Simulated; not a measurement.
# TmSi2Ir2, r2SCAN: a self-consistent calculation at fixed positions

Program: an electronic-structure code (development build), plane waves with its own PAW datasets. The cell is a known structure type with other elements put in, then strained and with its atoms displaced. It was generated, and needn't be a real material.

## Input

Lengths are in Å, energies in eV and positions fractional. Keys for the starting density, mixing and convergence are left out.

```yaml
crystal:
  lattice:
    - [0.077667, 3.875143, -0.052212]
    - [3.879038, 0.077667, -0.000814]
    - [1.979362, 2.041177, -4.829565]
  atoms:
    - { symbol: Tm, position: [0.008271, 0.001433, 0.993113], spin: 2.0 }
    - { symbol: Si, position: [0.348835, 0.383765, 0.256493], spin: 0.0 }
    - { symbol: Si, position: [0.624305, 0.626762, 0.751383], spin: 0.0 }
    - { symbol: Ir, position: [0.754745, 0.265086, 0.483286], spin: 1.0 }
    - { symbol: Ir, position: [0.266918, 0.756119, 0.492415], spin: 1.0 }
kpoints:
  mp_grid: { grid: [5, 5, 4], shift: [0.5, 0.5, 0.0] }
magnetization:
  spin_polarized: true
scf:
  occupations: { method: fermi_dirac, width: 0.0435 }
hamiltonian:
  pseudopotentials: { kind: paw }
  xc: r2scan
basis:
  ecutwfc: 500
```

## Result

- Free energy: -38102.7467 eV per cell, -7620.5493 eV per atom (its zero depends on the PAW datasets)
- Energy extrapolated to zero smearing: -38102.7384 eV per cell
- Valence electrons: 65
- k-points at the start of the run: 51
- Spin: collinear
- Total spin moment of the cell: about 1.6 μB

Electrons near each atom are the smooth valence density's integral over a sphere (radii in Å: Tm 1.40, Si 1.40, Ir 1.40). The spheres may overlap, only waves up to 11 Å⁻¹ are summed, and the values aren't ionic charges. The spin moments are the program's own, from other spheres that don't overlap.

| Atom | Electrons | Spin moment, μB |
|---|---|---|
| Tm 1 | 20.96 | 1.66 |
| Si 2 | 4.96 | 0.00 |
| Si 3 | 4.50 | 0.00 |
| Ir 4 | 16.81 | 0.00 |
| Ir 5 | 16.79 | 0.00 |

Long-wave Fourier components of the smooth valence density, as its integral over the cell times exp(-iG·r), in electrons:

| h k l | d, Å | Re | Im |
|---|---|---|---|
| 0 0 1 | 4.802 | -8.04 | -1.27 |
| 1 0 1 | 3.625 | 16.3 | -0.30 |
| 0 1 0 | 3.595 | 14.2 | -0.03 |
| 0 1 1 | 3.594 | 15.0 | 0.74 |
| 1 0 0 | 3.558 | 14.2 | -1.03 |
| 1 1 1 | 2.796 | -1.82 | 0.90 |
| 1 -1 0 | 2.686 | -1.66 | -0.39 |
| 1 0 2 | 2.500 | 13.2 | 0.39 |
| 0 1 -1 | 2.469 | 15.4 | -0.86 |
| 0 1 2 | 2.468 | 15.0 | 1.04 |
| 1 1 2 | 2.437 | 29.3 | 0.61 |
| 1 0 -1 | 2.435 | 14.5 | -1.23 |
| 0 0 2 | 2.401 | 27.5 | 3.55 |
| 1 1 0 | 2.396 | 28.5 | -2.89 |

This state isn't known to be the ground state. An open f shell has many self-consistent states, and a run often ends in a higher one.
